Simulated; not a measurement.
# Cu4F2, PBEsol: a self-consistent calculation at fixed positions

Program: an electronic-structure code (development build), plane waves with its own PAW datasets. The cell is a known structure type with other elements put in, at an estimated volume. It was generated, and needn't be a real material.

## Input

Lengths are in Å, energies in eV and positions fractional. Keys for the starting density, mixing and convergence are left out.

```yaml
crystal:
  lattice:
    - [4.43681976, 0.0, 0.0]
    - [0.0, 4.43681976, 0.0]
    - [0.0, 0.0, 4.43681976]
  atoms:
    - { symbol: Cu, position: [0.25, 0.25, 0.25], spin: 1, spin_axis: [-0.00917, -0.07427, -0.9972] }
    - { symbol: Cu, position: [0.75, 0.75, 0.25], spin: 1, spin_axis: [0.05291, -0.94832, 0.31287] }
    - { symbol: Cu, position: [0.25, 0.75, 0.75], spin: 1, spin_axis: [-0.82431, 0.5451, -0.15287] }
    - { symbol: Cu, position: [0.75, 0.25, 0.75], spin: 1, spin_axis: [0.67842, -0.71657, -0.16212] }
    - { symbol: F, position: [0.0, 0.0, 0.0] }
    - { symbol: F, position: [0.5, 0.5, 0.5] }
kpoints:
  mp_grid: { grid: [4, 4, 4], shift: [0.0, 0.0, 0.0] }
magnetization:
  noncollinear: true
  spin_orbit: false
scf:
  occupations: { method: gaussian, width: 0.1139 }
hamiltonian:
  pseudopotentials: { kind: paw }
  xc: pbesol
basis:
  ecutwfc: 420
```

## Result

- Free energy: -27949.7494 eV per cell, -4658.2916 eV per atom (its zero depends on the PAW datasets)
- Energy extrapolated to zero smearing: -27949.7400 eV per cell
- Valence electrons: 90
- k-points at the start of the run: 36
- Spin: spinor wavefunctions, with every site's spin moment under 0.01 μB

Electrons near each atom are the smooth valence density's integral over a sphere (radii in Å: Cu 1.40, F 0.96). The spheres may overlap, only waves up to 11 Å⁻¹ are summed, and the values aren't ionic charges.

| Atom | Electrons |
|---|---|
| Cu 1 | 18.72 |
| Cu 2 | 18.72 |
| Cu 3 | 18.72 |
| Cu 4 | 18.72 |
| F 5 | 6.76 |
| F 6 | 6.76 |

Long-wave Fourier components of the smooth valence density, as its integral over the cell times exp(-iG·r), in electrons:

| h k l | d, Å | Re | Im |
|---|---|---|---|
| 0 1 1 | 3.137 | 10.8 | 0.00 |
| 0 1 -1 | 3.137 | 10.8 | 0.00 |
| 1 0 1 | 3.137 | 10.8 | 0.00 |
| 1 0 -1 | 3.137 | 10.8 | 0.00 |
| 1 1 0 | 3.137 | 10.8 | 0.00 |
| 1 -1 0 | 3.137 | 10.8 | 0.00 |
| 1 1 1 | 2.562 | 0.00 | 53.8 |
| 1 1 -1 | 2.562 | 0.00 | -53.8 |
| 1 -1 1 | 2.562 | 0.00 | -53.8 |
| 1 -1 -1 | 2.562 | 0.00 | 53.8 |
| 0 0 2 | 2.218 | -40.6 | 0.00 |
| 0 2 0 | 2.218 | -40.6 | 0.00 |
| 2 0 0 | 2.218 | -40.6 | 0.00 |
| 1 1 2 | 1.811 | 7.06 | 0.00 |

This state isn't known to be the ground state.
